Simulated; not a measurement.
# I2Li2O4H8, PBE: a self-consistent calculation at fixed positions

Program: an electronic-structure code (development build), plane waves with its own PAW datasets. The cell is strained, with displaced atoms. It was generated, and needn't be a real material.

## Input

Lengths are in Å, energies in eV and positions fractional. Keys for the starting density, mixing and convergence are left out.

```yaml
crystal:
  lattice:
    - [5.367742, -0.033491, -0.005397]
    - [2.590253, 6.231139, 0.022361]
    - [1.081152, 3.081543, 6.131755]
  atoms:
    - { symbol: I, position: [0.252904, 0.132519, 0.228679] }
    - { symbol: I, position: [0.747644, 0.866753, 0.765442] }
    - { symbol: Li, position: [0.30109, 0.404926, 0.475269] }
    - { symbol: Li, position: [0.70718, 0.59109, 0.524813] }
    - { symbol: O, position: [0.989514, 0.699333, 0.307772] }
    - { symbol: O, position: [0.017378, 0.293588, 0.699835] }
    - { symbol: O, position: [0.606292, 0.476495, 0.312904] }
    - { symbol: O, position: [0.400521, 0.513929, 0.692249] }
    - { symbol: H, position: [0.986153, 0.718275, 0.155173] }
    - { symbol: H, position: [0.033816, 0.290099, 0.836116] }
    - { symbol: H, position: [0.078901, 0.825384, 0.276681] }
    - { symbol: H, position: [0.923254, 0.190996, 0.712307] }
    - { symbol: H, position: [0.56895, 0.632115, 0.162295] }
    - { symbol: H, position: [0.426673, 0.375579, 0.822709] }
    - { symbol: H, position: [0.719664, 0.371465, 0.264448] }
    - { symbol: H, position: [0.268776, 0.649695, 0.737088] }
kpoints:
  mp_grid: { grid: [4, 3, 3], shift: [0.0, 0.5, 0.5] }
magnetization:
  spin_polarized: false
scf:
  occupations: { method: fermi_dirac }
  lower_state_search: "off"
hamiltonian:
  pseudopotentials: { kind: paw }
  xc: pbe
basis:
  ecutwfc: 420
```

## Result

- Free energy: -17838.8792 eV per cell, -1114.9300 eV per atom (its zero depends on the PAW datasets)
- Energy extrapolated to zero smearing: -17838.8792 eV per cell
- Valence electrons: 72
- k-points at the start of the run: 19
- Spin: not polarised

Electrons near each atom are the smooth valence density's integral over a sphere (radii in Å: I 1.40, Li 1.40, O 0.95, H 0.66). The spheres may overlap, only waves up to 11 Å⁻¹ are summed, and the values aren't ionic charges.

| Atom | Electrons |
|---|---|
| I 1 | 15.14 |
| I 2 | 15.13 |
| Li 3 | 3.25 |
| Li 4 | 3.21 |
| O 5 | 5.92 |
| O 6 | 6.04 |
| O 7 | 6.01 |
| O 8 | 5.98 |
| H 9 | 0.95 |
| H 10 | 1.08 |
| H 11 | 0.86 |
| H 12 | 1.05 |
| H 13 | 0.85 |
| H 14 | 1.17 |
| H 15 | 1.22 |
| H 16 | 0.81 |

Long-wave Fourier components of the smooth valence density, as its integral over the cell times exp(-iG·r), in electrons:

| h k l | d, Å | Re | Im |
|---|---|---|---|
| 0 0 1 | 6.120 | -8.35 | 0.25 |
| 0 1 0 | 5.569 | -0.74 | -0.35 |
| 0 1 1 | 5.560 | 0.32 | -0.28 |
| 1 0 0 | 4.967 | 1.58 | -0.14 |
| 1 1 0 | 4.595 | -14.1 | 0.02 |
| 1 1 1 | 4.490 | -15.8 | -0.66 |
| 1 0 -1 | 3.920 | 17.9 | -0.60 |
| 1 0 1 | 3.797 | -16.2 | -0.62 |
| 0 1 -1 | 3.419 | 16.5 | -0.21 |
| 0 1 2 | 3.413 | -14.7 | -0.65 |
| 1 2 1 | 3.256 | 1.14 | 0.18 |
| 1 -1 -1 | 3.225 | 28.9 | -0.53 |
| 1 -1 0 | 3.191 | 23.6 | -0.47 |
| 1 1 -1 | 3.186 | 6.53 | -0.22 |

This state isn't known to be the ground state.
